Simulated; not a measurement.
# RbIO3, r2SCAN: a self-consistent calculation at fixed positions

Program: an electronic-structure code (development build), plane waves with its own PAW datasets. The cell is strained, with displaced atoms. It was generated, and needn't be a real material.

## Input

Lengths are in Å, energies in eV and positions fractional. Keys for the starting density, mixing and convergence are left out.

```yaml
crystal:
  lattice:
    - [4.526158, 0.037756, -0.015327]
    - [0.037756, 4.427568, -0.045782]
    - [-0.015327, -0.045782, 4.535811]
  atoms:
    - { symbol: Rb, position: [0.019134, 0.027915, 0.996645] }
    - { symbol: I, position: [0.505075, 0.551506, 0.517647] }
    - { symbol: O, position: [0.457683, 0.508125, 0.978232] }
    - { symbol: O, position: [0.983156, 0.512422, 0.491923] }
    - { symbol: O, position: [0.464544, 0.015039, 0.503507] }
kpoints:
  mp_grid: { grid: [4, 4, 4], shift: [0.0, 0.0, 0.5] }
magnetization:
  spin_polarized: false
scf:
  occupations: { method: fermi_dirac }
  lower_state_search: "off"
hamiltonian:
  pseudopotentials: { kind: paw }
  xc: r2scan
basis:
  ecutwfc: 500
```

## Result

- Free energy: -12506.9550 eV per cell, -2501.3910 eV per atom (its zero depends on the PAW datasets)
- Energy extrapolated to zero smearing: -12506.9519 eV per cell
- Valence electrons: 44
- k-points at the start of the run: 32
- Spin: not polarised

Electrons near each atom are the smooth valence density's integral over a sphere (radii in Å: Rb 1.40, I 1.40, O 0.95). The spheres may overlap, only waves up to 11 Å⁻¹ are summed, and the values aren't ionic charges.

| Atom | Electrons |
|---|---|
| Rb 1 | 7.47 |
| I 2 | 14.80 |
| O 3 | 5.51 |
| O 4 | 5.51 |
| O 5 | 5.56 |

Long-wave Fourier components of the smooth valence density, as the integral over the cell of the density times exp(-iG·r), in electrons:

| h k l | d, Å | Re | Im |
|---|---|---|---|
| 0 0 1 | 4.535 | -11.9 | 2.11 |
| 1 0 0 | 4.526 | -11.6 | -2.36 |
| 0 1 0 | 4.426 | -11.3 | 3.12 |
| 1 0 -1 | 3.214 | 9.97 | 0.43 |
| 0 1 -1 | 3.200 | 9.85 | -2.45 |
| 1 0 1 | 3.193 | 10.3 | -3.54 |
| 1 1 0 | 3.191 | 9.20 | -4.64 |
| 1 -1 0 | 3.138 | 9.54 | 2.30 |
| 0 1 1 | 3.136 | 8.98 | -4.93 |
| 1 1 -1 | 2.634 | 6.83 | 1.90 |
| 1 -1 1 | 2.593 | 6.10 | 2.53 |
| 1 1 1 | 2.587 | 7.13 | 5.08 |
| 1 -1 -1 | 2.569 | 6.94 | -0.69 |
| 0 0 2 | 2.268 | 20.2 | -0.32 |

This state isn't known to be the ground state.
